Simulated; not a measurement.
# O10Rb2Ta3Cs, a composed functional: a self-consistent calculation at fixed positions

Program: an electronic-structure code (development build), plane waves with its own PAW datasets. The cell is a crystal's, with a point defect. It was generated, and needn't be a real material.

## Input

Lengths are in Å, energies in eV and positions fractional. Keys for the starting density, mixing and convergence are left out.

```yaml
crystal:
  lattice:
    - [4.020114, 0.04651, 0.057938]
    - [0.04651, 4.068402, -0.057922]
    - [0.230857, -0.230793, 16.630294]
  atoms:
    - { symbol: O, position: [0.004054, 0.483107, 0.263413] }
    - { symbol: O, position: [0.500471, 0.000798, 0.257894] }
    - { symbol: O, position: [0.97526, 0.480661, 0.746091] }
    - { symbol: O, position: [0.493271, 0.996339, 0.744694] }
    - { symbol: Rb, position: [0.503417, 0.486068, 0.149953] }
    - { symbol: Rb, position: [0.502541, 0.515513, 0.860148] }
    - { symbol: Ta, position: [0.002813, 0.996138, 0.393622] }
    - { symbol: O, position: [0.000769, 0.00575, 0.601773] }
    - { symbol: Cs, position: [0.516622, 0.508119, 0.498852] }
    - { symbol: O, position: [0.996502, 0.992288, 0.276253] }
    - { symbol: Ta, position: [0.0126, 0.989515, 0.721217] }
    - { symbol: O, position: [0.008784, 0.016819, 0.128078] }
    - { symbol: O, position: [0.998198, 0.969086, 0.87076] }
    - { symbol: O, position: [0.00403, 0.502335, 0.002849] }
    - { symbol: O, position: [0.506445, 0.991688, 0.998821] }
    - { symbol: Ta, position: [0.995694, 0.020055, 0.002237] }
kpoints:
  mp_grid: { grid: [5, 5, 1], shift: [0.0, 0.0, 0.5] }
magnetization:
  spin_polarized: false
scf:
  occupations: { method: fermi_dirac, width: 0.0183 }
  lower_state_search: "off"
hamiltonian:
  pseudopotentials: { kind: paw }
  xc:
    exchange: { pbe: { weight: 1.0, kappa: 0.785, mu: 0.1559 } }
    correlation: lyp
basis:
  ecutwfc: 420
```

## Result

- Free energy: -47168.3802 eV per cell, -2948.0238 eV per atom (its zero depends on the PAW datasets)
- Energy extrapolated to zero smearing: -47168.3704 eV per cell
- Valence electrons: 126
- k-points at the start of the run: 13
- Spin: not polarised

Electrons near each atom are the smooth valence density's integral over a sphere (radii in Å: O 0.95, Rb 1.40, Ta 1.40, Cs 1.40). The spheres may overlap, only waves up to 11 Å⁻¹ are summed, and the values aren't ionic charges.

| Atom | Electrons |
|---|---|
| O 1 | 5.23 |
| O 2 | 5.23 |
| O 3 | 5.66 |
| O 4 | 5.69 |
| Rb 5 | 7.53 |
| Rb 6 | 7.56 |
| Ta 7 | 10.91 |
| O 8 | 5.54 |
| Cs 9 | 6.71 |
| O 10 | 5.36 |
| Ta 11 | 11.26 |
| O 12 | 5.45 |
| O 13 | 5.51 |
| O 14 | 5.68 |
| O 15 | 5.70 |
| Ta 16 | 11.43 |

Long-wave Fourier components of the smooth valence density, as its integral over the cell times exp(-iG·r), in electrons:

| h k l | d, Å | Re | Im |
|---|---|---|---|
| 0 0 1 | 16.620 | 15.9 | 1.73 |
| 0 0 2 | 8.310 | -8.85 | 4.14 |
| 0 0 3 | 5.540 | 11.1 | -7.65 |
| 0 0 4 | 4.155 | 21.6 | 2.61 |
| 0 1 0 | 4.066 | 29.4 | -0.26 |
| 1 0 0 | 4.018 | 29.3 | 0.51 |
| 0 1 -1 | 3.976 | 2.02 | -2.12 |
| 1 0 1 | 3.932 | -0.38 | 1.24 |
| 0 1 1 | 3.924 | -2.01 | 0.81 |
| 1 0 -1 | 3.880 | 0.07 | -1.11 |
| 0 1 -2 | 3.695 | -0.14 | -1.00 |
| 1 0 2 | 3.659 | -2.90 | 1.96 |
| 0 1 2 | 3.612 | -5.35 | 0.79 |
| 1 0 -2 | 3.577 | -2.05 | -0.62 |

This state isn't known to be the ground state.
